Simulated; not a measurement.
# Hg2CuHf, PBE: a self-consistent calculation at fixed positions

Program: an electronic-structure code (development build), plane waves with its own PAW datasets. The cell is strained, with displaced atoms. It was generated, and needn't be a real material.

## Input

Lengths are in Å, energies in eV and positions fractional. Keys for the starting density, mixing and convergence are left out.

```yaml
crystal:
  lattice:
    - [-0.085863, 3.518263, 3.575455]
    - [3.452421, -0.04714, 3.536731]
    - [3.44271, 3.469828, -0.037428]
  atoms:
    - { symbol: Hg, position: [0.009837, 0.998753, 0.995183] }
    - { symbol: Hg, position: [0.745804, 0.741635, 0.762142] }
    - { symbol: Cu, position: [0.493432, 0.486256, 0.505172] }
    - { symbol: Hf, position: [0.244475, 0.252591, 0.242616] }
kpoints:
  mp_grid: { grid: [4, 5, 5], shift: [0.5, 0.0, 0.5] }
magnetization:
  spin_polarized: false
scf:
  occupations: { method: fermi_dirac }
  lower_state_search: "off"
hamiltonian:
  pseudopotentials: { kind: paw }
  xc: pbe
basis:
  ecutwfc: 420
```

## Result

- Free energy: -49972.4867 eV per cell, -12493.1217 eV per atom (its zero depends on the PAW datasets)
- Energy extrapolated to zero smearing: -49972.4501 eV per cell
- Valence electrons: 85
- k-points at the start of the run: 50
- Spin: not polarised

Electrons near each atom are the smooth valence density's integral over a sphere (radii in Å: Hg 1.40, Cu 1.40, Hf 1.40). The spheres may overlap, only waves up to 11 Å⁻¹ are summed, and the values aren't ionic charges.

| Atom | Electrons |
|---|---|
| Hg 1 | 18.64 |
| Hg 2 | 18.53 |
| Cu 3 | 18.24 |
| Hf 4 | 23.64 |

Long-wave Fourier components of the smooth valence density, as its integral over the cell times exp(-iG·r), in electrons:

| h k l | d, Å | Re | Im |
|---|---|---|---|
| 1 0 0 | 4.140 | -0.67 | -6.68 |
| 0 1 0 | 4.080 | -2.09 | -6.34 |
| 0 0 1 | 4.063 | 1.09 | -4.06 |
| 1 1 1 | 4.006 | -2.27 | 3.06 |
| 1 1 0 | 3.574 | -3.58 | -0.24 |
| 1 0 1 | 3.517 | -3.32 | -1.16 |
| 0 1 1 | 3.489 | -3.38 | 1.13 |
| 1 0 -1 | 2.524 | 49.4 | 0.92 |
| 1 -1 0 | 2.511 | 49.3 | -0.83 |
| 0 1 -1 | 2.507 | 49.1 | 1.74 |
| 2 1 1 | 2.507 | 49.0 | 2.71 |
| 1 2 1 | 2.470 | 48.4 | 3.50 |
| 1 1 2 | 2.444 | 48.0 | 1.77 |
| 2 1 0 | 2.166 | -3.03 | 1.54 |

This state isn't known to be the ground state.
